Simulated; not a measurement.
# LiCd2, PBE: a self-consistent calculation at fixed positions

Program: an electronic-structure code (development build), plane waves with its own PAW datasets. The cell is a known structure type with other elements put in, then strained and with its atoms displaced. It was generated, and needn't be a real material.

## Input

Lengths are in Å, energies in eV and positions fractional. Keys for the starting density, mixing and convergence are left out.

```yaml
crystal:
  lattice:
    - [0.015274, 3.469504, 3.520156]
    - [3.495101, -0.020938, 3.556369]
    - [3.437534, 3.448149, 0.036629]
  atoms:
    - { symbol: Li, position: [0.002791, 0.974374, 0.013261] }
    - { symbol: Cd, position: [0.214241, 0.249596, 0.226847] }
    - { symbol: Cd, position: [0.745529, 0.673017, 0.786774] }
kpoints:
  mp_grid: { grid: [5, 5, 5], shift: [0.5, 0.5, 0.0] }
magnetization:
  spin_polarized: false
scf:
  occupations: { method: fermi_dirac }
  lower_state_search: "off"
hamiltonian:
  pseudopotentials: { kind: paw }
  xc: pbe
basis:
  ecutwfc: 420
```

## Result

- Free energy: -16713.4577 eV per cell, -5571.1526 eV per atom (its zero depends on the PAW datasets)
- Energy extrapolated to zero smearing: -16713.4344 eV per cell
- Valence electrons: 43
- k-points at the start of the run: 63
- Spin: not polarised

Electrons near each atom are the smooth valence density's integral over a sphere (radii in Å: Li 1.40, Cd 1.40). The spheres may overlap, only waves up to 11 Å⁻¹ are summed, and the values aren't ionic charges.

| Atom | Electrons |
|---|---|
| Li 1 | 2.54 |
| Cd 2 | 18.62 |
| Cd 3 | 18.62 |

Long-wave Fourier components of the smooth valence density, as its integral over the cell times exp(-iG·r), in electrons:

| h k l | d, Å | Re | Im |
|---|---|---|---|
| 0 1 0 | 4.065 | -5.28 | -1.50 |
| 1 1 1 | 4.032 | 0.70 | -0.37 |
| 1 0 0 | 4.010 | 5.14 | 0.34 |
| 0 0 1 | 3.976 | 7.92 | -0.43 |
| 1 1 0 | 3.519 | -25.3 | -10.3 |
| 1 0 1 | 3.469 | -26.1 | -2.56 |
| 0 1 1 | 3.458 | -26.7 | -5.68 |
| 1 2 1 | 2.493 | 20.8 | 12.7 |
| 2 1 1 | 2.471 | 22.2 | 10.1 |
| 0 1 -1 | 2.470 | 21.7 | 6.32 |
| 1 -1 0 | 2.464 | 23.2 | -2.82 |
| 1 0 -1 | 2.441 | 24.1 | 3.95 |
| 1 1 2 | 2.434 | 22.9 | 6.18 |
| 1 2 0 | 2.131 | 7.55 | 4.73 |

This state isn't known to be the ground state.
